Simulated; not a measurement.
# AgLu, r2SCAN: a self-consistent calculation at fixed positions

Program: an electronic-structure code (development build), plane waves with its own PAW datasets. The cell is a known structure type with other elements put in, at an estimated volume, with no exact symmetry. It was generated, and needn't be a real material.

## Input

Lengths are in Å, energies in eV and positions fractional. Keys for the starting density, mixing and convergence are left out.

```yaml
crystal:
  lattice:
    - [3.66009566, 0.02586869, 0.03413357]
    - [0.02586869, 3.63583504, 0.05299507]
    - [0.03413357, 0.05299507, 3.68328924]
  atoms:
    - { symbol: Ag, position: [0.42694, 0.545393, 0.583507] }
    - { symbol: Lu, position: [0.944785, 0.949913, 0.929266] }
kpoints:
  mp_grid: { grid: [5, 5, 5], shift: [0.5, 0.5, 0.5] }
magnetization:
  spin_polarized: false
scf:
  occupations: { method: fermi_dirac }
  lower_state_search: "off"
hamiltonian:
  pseudopotentials: { kind: paw }
  xc: r2scan
basis:
  ecutwfc: 500
```

## Result

- Free energy: -22347.6177 eV per cell, -11173.8088 eV per atom (its zero depends on the PAW datasets)
- Energy extrapolated to zero smearing: -22347.5899 eV per cell
- Valence electrons: 44
- k-points at the start of the run: 63
- Spin: not polarised

Electrons near each atom are the smooth valence density's integral over a sphere (radii in Å: Ag 1.40, Lu 1.40). The spheres may overlap, only waves up to 11 Å⁻¹ are summed, and the values aren't ionic charges.

| Atom | Electrons |
|---|---|
| Ag 1 | 18.21 |
| Lu 2 | 22.82 |

Long-wave Fourier components of the smooth valence density, as its integral over the cell times exp(-iG·r), in electrons:

| h k l | d, Å | Re | Im |
|---|---|---|---|
| 0 0 1 | 3.682 | 4.73 | 15.4 |
| 1 0 0 | 3.659 | 4.98 | 0.08 |
| 0 1 0 | 3.634 | 4.26 | 9.90 |
| 0 1 1 | 2.624 | 19.1 | 2.64 |
| 1 0 1 | 2.619 | 22.3 | 10.4 |
| 1 1 0 | 2.597 | 23.3 | 11.5 |
| 1 0 -1 | 2.572 | 21.6 | 7.70 |
| 1 -1 0 | 2.561 | 23.6 | 7.98 |
| 0 1 -1 | 2.550 | 26.0 | 0.60 |
| 1 1 1 | 2.156 | -2.41 | 15.3 |
| 1 -1 -1 | 2.110 | 9.63 | -13.8 |
| 1 -1 1 | 2.095 | 3.18 | 4.15 |
| 1 1 -1 | 2.089 | 6.19 | -2.79 |
| 0 0 2 | 1.841 | 10.9 | 2.53 |

This state isn't known to be the ground state.
